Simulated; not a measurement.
# Cu2Te4Rh2, HSE06: a self-consistent calculation at fixed positions

Program: an electronic-structure code (development build), plane waves with its own PAW datasets. The cell is a known structure type with other elements put in, at an estimated volume. It was generated, and needn't be a real material.

## Input

Lengths are in Å, energies in eV and positions fractional. Keys for the starting density, mixing and convergence are left out.

```yaml
crystal:
  lattice:
    - [0.0, 5.986858, 0.0]
    - [5.986858, 0.0, 0.0]
    - [2.993429, 2.993429, -5.947904]
  atoms:
    - { symbol: Cu, position: [0.0, 0.0, 0.0] }
    - { symbol: Cu, position: [0.75, 0.25, 0.5] }
    - { symbol: Te, position: [0.375, 0.375, 0.75] }
    - { symbol: Te, position: [0.625, 0.125, 0.25] }
    - { symbol: Te, position: [0.875, 0.875, 0.75] }
    - { symbol: Te, position: [0.125, 0.625, 0.25] }
    - { symbol: Rh, position: [0.5, 0.5, 0.0] }
    - { symbol: Rh, position: [0.25, 0.75, 0.5] }
kpoints:
  mp_grid: { grid: [2, 2, 2], shift: [0, 0, 0] }
magnetization:
  spin_polarized: false
scf:
  occupations: { method: cold, width: 0.0516 }
hamiltonian:
  pseudopotentials: { kind: paw }
  xc: hse06
basis:
  ecutwfc: 420
```

## Result

The hybrid ran on the mesh above. Its free energy and density were then corrected to a 4×4×3 mesh, by adding the change that a PBE run showed between the two meshes.

- Free energy: -53995.6157 eV per cell, -6749.4520 eV per atom (its zero depends on the PAW datasets)
- Valence electrons: 136
- k-points at the start of the run: 4
- Spin: not polarised

Electrons near each atom are the smooth valence density's integral over a sphere (radii in Å: Cu 1.40, Te 1.40, Rh 1.40). The spheres may overlap, only waves up to 11 Å⁻¹ are summed, and the values aren't ionic charges.

| Atom | Electrons |
|---|---|
| Cu 1 | 18.59 |
| Cu 2 | 18.59 |
| Te 3 | 14.16 |
| Te 4 | 14.16 |
| Te 5 | 14.16 |
| Te 6 | 14.16 |
| Rh 7 | 16.31 |
| Rh 8 | 16.31 |

Long-wave Fourier components of the smooth valence density, as its integral over the cell times exp(-iG·r), in electrons:

| h k l | d, Å | Re | Im |
|---|---|---|---|
| 0 1 0 | 5.348 | 2.77 | -2.76 |
| 0 1 1 | 5.348 | 2.76 | 2.76 |
| 1 0 0 | 5.348 | 2.76 | 2.77 |
| 1 0 1 | 5.348 | 2.76 | -2.76 |
| 1 1 0 | 3.449 | 54.6 | 41.6 |
| 1 1 2 | 3.449 | 54.6 | -41.6 |
| 1 -1 1 | 3.449 | 54.6 | 41.6 |
| 1 -1 -1 | 3.449 | 54.6 | -41.6 |
| 0 1 2 | 3.306 | 3.69 | -3.70 |
| 0 1 -1 | 3.306 | 3.70 | 3.70 |
| 1 0 2 | 3.306 | 3.70 | 3.69 |
| 1 0 -1 | 3.306 | 3.70 | -3.70 |
| 0 2 1 | 2.993 | 13.2 | 0.00 |
| 2 0 1 | 2.993 | 13.2 | 0.00 |

This state isn't known to be the ground state.
